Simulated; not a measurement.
# MgBr3, a composed functional: a self-consistent calculation at fixed positions

Program: an electronic-structure code (development build), plane waves with its own PAW datasets. The cell is a known structure type with other elements put in, at an estimated volume. It was generated, and needn't be a real material.

## Input

Lengths are in Å, energies in eV and positions fractional. Keys for the starting density, mixing and convergence are left out.

```yaml
crystal:
  lattice:
    - [4.762311, 0.0, 0.0]
    - [0.0, 4.762311, 0.0]
    - [0.0, 0.0, 4.565927]
  atoms:
    - { symbol: Mg, position: [0.0, 0.0, 0.0] }
    - { symbol: Br, position: [0.5, 0.5, 0.0] }
    - { symbol: Br, position: [0.0, 0.5, 0.5] }
    - { symbol: Br, position: [0.5, 0.0, 0.5] }
kpoints:
  mp_grid: { grid: [4, 4, 4], shift: [0.0, 0.0, 0.5] }
magnetization:
  spin_polarized: false
scf:
  occupations: { method: fermi_dirac, width: 0.0313 }
  lower_state_search: "off"
hamiltonian:
  pseudopotentials: { kind: paw }
  xc:
    exchange: { pbe: { weight: 1.0, kappa: 1.206, mu: 0.2273 } }
    correlation: { pbe: { weight: 1.0, beta: 0.0778 } }
basis:
  ecutwfc: 420
```

## Result

- Free energy: -10293.4751 eV per cell, -2573.3688 eV per atom (its zero depends on the PAW datasets)
- Energy extrapolated to zero smearing: -10293.4609 eV per cell
- Valence electrons: 31
- k-points at the start of the run: 12
- Spin: not polarised

Electrons near each atom are the smooth valence density's integral over a sphere (radii in Å: Mg 1.40, Br 1.40). The spheres may overlap, only waves up to 11 Å⁻¹ are summed, and the values aren't ionic charges.

| Atom | Electrons |
|---|---|
| Mg 1 | 8.34 |
| Br 2 | 5.96 |
| Br 3 | 6.00 |
| Br 4 | 6.00 |

Long-wave Fourier components of the smooth valence density, as its integral over the cell times exp(-iG·r), in electrons:

| h k l | d, Å | Re | Im |
|---|---|---|---|
| 0 1 0 | 4.762 | 3.10 | 0.00 |
| 1 0 0 | 4.762 | 3.10 | 0.00 |
| 0 0 1 | 4.566 | 3.13 | 0.00 |
| 1 1 0 | 3.368 | 3.70 | 0.00 |
| 1 -1 0 | 3.368 | 3.70 | 0.00 |
| 0 1 1 | 3.296 | 3.78 | 0.00 |
| 0 1 -1 | 3.296 | 3.78 | 0.00 |
| 1 0 1 | 3.296 | 3.78 | 0.00 |
| 1 0 -1 | 3.296 | 3.78 | 0.00 |
| 1 1 1 | 2.710 | 13.5 | 0.00 |
| 1 1 -1 | 2.710 | 13.5 | 0.00 |
| 1 -1 1 | 2.710 | 13.5 | 0.00 |
| 1 -1 -1 | 2.710 | 13.5 | 0.00 |
| 0 2 0 | 2.381 | 11.1 | 0.00 |

This state isn't known to be the ground state.
